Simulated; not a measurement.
# Ce2Al2Si6, PBE: a self-consistent calculation at fixed positions

Program: an electronic-structure code (development build), plane waves with its own PAW datasets. The cell is a known structure type with other elements put in, then strained and with its atoms displaced. It was generated, and needn't be a real material.

## Input

Lengths are in Å, energies in eV and positions fractional. Keys for the starting density, mixing and convergence are left out.

```yaml
crystal:
  lattice:
    - [6.067191, 0.048757, 0.113674]
    - [-2.99137, 5.278141, -0.018265]
    - [0.105767, 0.041441, 5.617315]
  atoms:
    - { symbol: Ce, position: [0.341461, 0.671966, 0.773068] }
    - { symbol: Ce, position: [0.661174, 0.353426, 0.237402] }
    - { symbol: Al, position: [0.025281, 0.003726, 0.005451] }
    - { symbol: Al, position: [0.008662, 0.995898, 0.501223] }
    - { symbol: Si, position: [0.213746, 0.400553, 0.263285] }
    - { symbol: Si, position: [0.801748, 0.220612, 0.766309] }
    - { symbol: Si, position: [0.585604, 0.821814, 0.239569] }
    - { symbol: Si, position: [0.805785, 0.608341, 0.771881] }
    - { symbol: Si, position: [0.210858, 0.82091, 0.282476] }
    - { symbol: Si, position: [0.394356, 0.204675, 0.752352] }
kpoints:
  mp_grid: { grid: [4, 4, 3], shift: [0.0, 0.5, 0.0] }
magnetization:
  spin_polarized: false
scf:
  occupations: { method: fermi_dirac }
  lower_state_search: "off"
hamiltonian:
  pseudopotentials: { kind: paw }
  xc: pbe
basis:
  ecutwfc: 420
```

## Result

- Free energy: -18042.7423 eV per cell, -1804.2742 eV per atom (its zero depends on the PAW datasets)
- Energy extrapolated to zero smearing: -18042.5908 eV per cell
- Valence electrons: 54
- k-points at the start of the run: 24
- Spin: not polarised

Electrons near each atom are the smooth valence density's integral over a sphere (radii in Å: Ce 1.40, Al 1.40, Si 1.40). The spheres may overlap, only waves up to 11 Å⁻¹ are summed, and the values aren't ionic charges.

| Atom | Electrons |
|---|---|
| Ce 1 | 9.41 |
| Ce 2 | 9.43 |
| Al 3 | 2.38 |
| Al 4 | 2.39 |
| Si 5 | 3.46 |
| Si 6 | 3.47 |
| Si 7 | 3.53 |
| Si 8 | 3.57 |
| Si 9 | 3.64 |
| Si 10 | 3.54 |

Long-wave Fourier components of the smooth valence density, as its integral over the cell times exp(-iG·r), in electrons:

| h k l | d, Å | Re | Im |
|---|---|---|---|
| 0 0 1 | 5.614 | 2.11 | -0.09 |
| 0 1 0 | 5.302 | -6.33 | 0.49 |
| 1 0 0 | 5.299 | -7.04 | -0.77 |
| 1 -1 0 | 5.229 | -4.85 | -1.21 |
| 1 0 1 | 3.932 | 5.01 | 0.98 |
| 0 1 1 | 3.882 | -7.10 | 0.34 |
| 1 -1 1 | 3.875 | -7.21 | -0.33 |
| 0 1 -1 | 3.827 | 5.18 | -0.03 |
| 1 0 -1 | 3.779 | -6.69 | 0.12 |
| 1 -1 -1 | 3.779 | 6.09 | 0.94 |
| 1 1 0 | 3.074 | 8.99 | -1.19 |
| 1 -2 0 | 3.033 | 8.52 | 1.34 |
| 2 -1 0 | 3.032 | 8.95 | -0.39 |
| 0 0 2 | 2.807 | -12.1 | 1.33 |

This state isn't known to be the ground state.
